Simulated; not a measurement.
# Fe8Se8, r2SCAN: a self-consistent calculation at fixed positions

Program: an electronic-structure code (development build), plane waves with its own PAW datasets. The cell is a slab in vacuum. It was generated, and needn't be a real material.

## Input

Lengths are in Å, energies in eV and positions fractional. Keys for the starting density, mixing and convergence are left out.

```yaml
crystal:
  lattice:
    - [6.101491, 0.0, 0.0]
    - [-0.031211, -3.752364, 0.0]
    - [0.0, 0.0, 25.595003]
  atoms:
    - { symbol: Fe, position: [0.981425, 0.586356, 0.103516] }
    - { symbol: Fe, position: [0.99335, 0.069253, 0.231044] }
    - { symbol: Fe, position: [0.988374, 0.551088, 0.357735] }
    - { symbol: Fe, position: [0.002947, 0.060579, 0.484569] }
    - { symbol: Fe, position: [0.493837, 0.547001, 0.102262] }
    - { symbol: Fe, position: [0.496354, 0.059649, 0.233734] }
    - { symbol: Fe, position: [0.494634, 0.542965, 0.360412] }
    - { symbol: Fe, position: [0.509547, 0.038708, 0.482744] }
    - { symbol: Se, position: [0.258016, 0.594405, 0.018716] }
    - { symbol: Se, position: [0.262766, 0.062912, 0.144657] }
    - { symbol: Se, position: [0.242216, 0.535925, 0.27495] }
    - { symbol: Se, position: [0.232223, 0.03937, 0.401406] }
    - { symbol: Se, position: [0.742707, 0.096483, 0.062861] }
    - { symbol: Se, position: [0.740793, 0.569022, 0.190466] }
    - { symbol: Se, position: [0.752822, 0.063918, 0.311662] }
    - { symbol: Se, position: [0.746033, 0.549153, 0.444675] }
kpoints:
  mp_grid: { grid: [3, 5, 1], shift: [0.0, 0.0, 0.0] }
magnetization:
  spin_polarized: false
scf:
  occupations: { method: fermi_dirac }
  lower_state_search: "off"
hamiltonian:
  pseudopotentials: { kind: paw }
  xc: r2scan
basis:
  ecutwfc: 500
```

## Result

- Free energy: -79698.1568 eV per cell, -4981.1348 eV per atom (its zero depends on the PAW datasets)
- Energy extrapolated to zero smearing: -79697.7494 eV per cell
- Valence electrons: 256
- k-points at the start of the run: 8
- Spin: not polarised

Electrons near each atom are the smooth valence density's integral over a sphere (radii in Å: Fe 1.40, Se 1.40). The spheres may overlap, only waves up to 11 Å⁻¹ are summed, and the values aren't ionic charges.

| Atom | Electrons |
|---|---|
| Fe 1 | 15.22 |
| Fe 2 | 15.31 |
| Fe 3 | 15.33 |
| Fe 4 | 15.12 |
| Fe 5 | 15.37 |
| Fe 6 | 15.33 |
| Fe 7 | 15.21 |
| Fe 8 | 15.13 |
| Se 9 | 14.71 |
| Se 10 | 15.03 |
| Se 11 | 15.07 |
| Se 12 | 15.05 |
| Se 13 | 14.93 |
| Se 14 | 15.06 |
| Se 15 | 15.08 |
| Se 16 | 15.06 |

Long-wave Fourier components of the smooth valence density, as the integral over the cell of the density times exp(-iG·r), in electrons:

| h k l | d, Å | Re | Im |
|---|---|---|---|
| 0 0 1 | 25.595 | -13.2 | -159 |
| 0 0 2 | 12.797 | 4.49 | 0.19 |
| 0 0 3 | 8.532 | -13.0 | -49.9 |
| 0 0 4 | 6.399 | 5.88 | -2.05 |
| 1 0 0 | 6.101 | -1.27 | 2.65 |
| 1 0 1 | 5.935 | -0.11 | -9.22 |
| 1 0 -1 | 5.935 | -6.33 | -9.83 |
| 1 0 2 | 5.507 | 0.44 | 2.39 |
| 1 0 -2 | 5.507 | -3.16 | -3.70 |
| 0 0 5 | 5.119 | -19.3 | -30.1 |
| 1 0 3 | 4.963 | 4.42 | -10.9 |
| 1 0 -3 | 4.963 | -2.05 | -13.9 |
| 1 0 4 | 4.416 | 0.87 | 1.77 |
| 1 0 -4 | 4.416 | -1.47 | 2.88 |

This state isn't known to be the ground state. Spin polarisation was switched off, and a magnetic state may lie much lower.
